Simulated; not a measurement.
# Fe2Cl4, PBE +U: a self-consistent calculation at fixed positions

Program: an electronic-structure code (development build), plane waves with its own PAW datasets. The cell matches entry 9015713 of the Crystallography Open Database, at 0.984 times its volume per atom.

## Input

Lengths are in Å, energies in eV and positions fractional. Keys for the starting density, mixing and convergence are left out.

```yaml
crystal:
  lattice:
    - [0.0, 6.16831, 0.0]
    - [3.561276, 0.0, 0.0]
    - [0.0, -2.0561, 5.816092]
  symmetry: { detect: false, time_reversal: true }
  atoms:
    - { symbol: Fe, position: [0.0, 0.0, 0.0], spin: 4.0 }
    - { symbol: Fe, position: [0.5, 0.5, 0.0], spin: 4.0 }
    - { symbol: Cl, position: [0.25, 0.0, 0.75] }
    - { symbol: Cl, position: [0.75, 0.5, 0.75] }
    - { symbol: Cl, position: [0.25, 0.5, 0.25] }
    - { symbol: Cl, position: [0.75, 0.0, 0.25] }
kpoints:
  mp_grid: { grid: [3, 5, 3], shift: [0.5, 0.0, 0.5] }
magnetization:
  spin_polarized: true
scf:
  occupations: { method: fermi_dirac }
  lower_state_search: standard
hamiltonian:
  pseudopotentials: { kind: paw }
  xc: pbe
  hubbard:
    projectors: all-electron-ortho-atomic
    sites: [{ species: Fe, l: d, u_eff: 6.86 }]
    double_counting: amf
basis:
  ecutwfc: 420
```

## Result

- Free energy: -13293.7214 eV per cell, -2215.6202 eV per atom (its zero depends on the PAW datasets)
- Energy extrapolated to zero smearing: -13293.7214 eV per cell
- Valence electrons: 60
- k-points at the start of the run: 23
- Spin: collinear, with every site's spin moment under 0.01 μB

Electrons near each atom are the smooth valence density's integral over a sphere (radii in Å: Fe 1.40, Cl 1.28). The spheres may overlap, only waves up to 11 Å⁻¹ are summed, and the values aren't ionic charges.

| Atom | Electrons |
|---|---|
| Fe 1 | 14.98 |
| Fe 2 | 14.98 |
| Cl 3 | 6.25 |
| Cl 4 | 6.25 |
| Cl 5 | 6.25 |
| Cl 6 | 6.25 |

Long-wave Fourier components of the smooth valence density, as its integral over the cell times exp(-iG·r), in electrons:

| h k l | d, Å | Re | Im |
|---|---|---|---|
| 0 0 1 | 5.816 | 28.4 | 0.00 |
| 1 1 0 | 3.037 | 22.6 | 0.00 |
| 1 -1 0 | 3.037 | 22.6 | 0.00 |
| 2 0 -1 | 3.037 | 22.5 | 0.00 |
| 0 0 2 | 2.908 | 8.79 | 0.00 |
| 2 0 0 | 2.908 | 8.63 | 0.00 |
| 1 1 -1 | 2.908 | 8.71 | 0.00 |
| 1 -1 -1 | 2.908 | 8.71 | 0.00 |
| 1 1 1 | 2.518 | 30.6 | 0.00 |
| 1 -1 1 | 2.518 | 30.6 | 0.00 |
| 2 0 -2 | 2.518 | 30.6 | 0.00 |
| 2 0 1 | 2.311 | 18.8 | 0.00 |
| 1 1 -2 | 2.311 | 18.9 | 0.00 |
| 1 -1 -2 | 2.311 | 18.9 | 0.00 |

This state isn't known to be the ground state.
